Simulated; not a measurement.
# ReBr6K2, PBE: a self-consistent calculation at fixed positions

Program: an electronic-structure code (development build), plane waves with its own PAW datasets. The cell is a slab in vacuum. It was generated, and needn't be a real material.

## Input

Lengths are in Å, energies in eV and positions fractional. Keys for the starting density, mixing and convergence are left out.

```yaml
crystal:
  lattice:
    - [7.500807, 0.0, 0.0]
    - [3.78461, 6.29559, 0.0]
    - [0.0, 0.0, 20.07460633]
  atoms:
    - { symbol: Re, position: [0.205914, 0.165626, 0.49539476] }
    - { symbol: Br, position: [0.302491, 0.339745, 0.42629242] }
    - { symbol: Br, position: [0.022894, 0.500304, 0.56565621] }
    - { symbol: Br, position: [0.046885, 0.016284, 0.57657949] }
    - { symbol: Br, position: [0.311603, 0.829338, 0.43140297] }
    - { symbol: Br, position: [0.540993, 0.007513, 0.56420343] }
    - { symbol: Br, position: [0.836573, 0.346031, 0.42342051] }
    - { symbol: K, position: [0.511632, 0.513326, 0.57557379] }
    - { symbol: K, position: [0.863892, 0.824143, 0.42577563] }
kpoints:
  mp_grid: { grid: [3, 3, 1], shift: [0.0, 0.5, 0.0] }
magnetization:
  spin_polarized: false
scf:
  occupations: { method: fermi_dirac, width: 0.016 }
  lower_state_search: "off"
hamiltonian:
  pseudopotentials: { kind: paw }
  xc: pbe
efield:
  axis: 3
  dipole_correction: true
basis:
  ecutwfc: 420
```

## Result

- Free energy: -30649.6452 eV per cell, -3405.5161 eV per atom (its zero depends on the PAW datasets)
- Energy extrapolated to zero smearing: -30649.6361 eV per cell
- Valence electrons: 75
- k-points at the start of the run: 5
- Spin: not polarised

Electrons near each atom are the smooth valence density's integral over a sphere (radii in Å: Re 1.40, Br 1.40, K 1.40). The spheres may overlap, only waves up to 11 Å⁻¹ are summed, and the values aren't ionic charges.

| Atom | Electrons |
|---|---|
| Re 1 | 13.56 |
| Br 2 | 6.29 |
| Br 3 | 6.10 |
| Br 4 | 6.09 |
| Br 5 | 6.10 |
| Br 6 | 6.07 |
| Br 7 | 6.03 |
| K 8 | 7.77 |
| K 9 | 7.79 |

Long-wave Fourier components of the smooth valence density, as the integral over the cell of the density times exp(-iG·r), in electrons:

| h k l | d, Å | Re | Im |
|---|---|---|---|
| 0 0 1 | 20.075 | -67.7 | -0.84 |
| 0 0 2 | 10.037 | 48.4 | 1.37 |
| 0 0 3 | 6.691 | -23.6 | -1.44 |
| 1 1 0 | 6.459 | -7.80 | -8.65 |
| 1 0 0 | 6.429 | 5.75 | -13.1 |
| 0 1 0 | 6.296 | 4.55 | -9.19 |
| 1 1 1 | 6.149 | 9.02 | 10.2 |
| 1 1 -1 | 6.149 | 7.10 | 6.67 |
| 1 0 1 | 6.122 | -5.16 | 10.2 |
| 1 0 -1 | 6.122 | -5.42 | 15.4 |
| 0 1 1 | 6.007 | -4.23 | 8.39 |
| 0 1 -1 | 6.007 | -5.19 | 9.73 |
| 1 1 2 | 5.432 | -10.3 | -11.0 |
| 1 1 -2 | 5.432 | -7.02 | -4.96 |

This state isn't known to be the ground state.
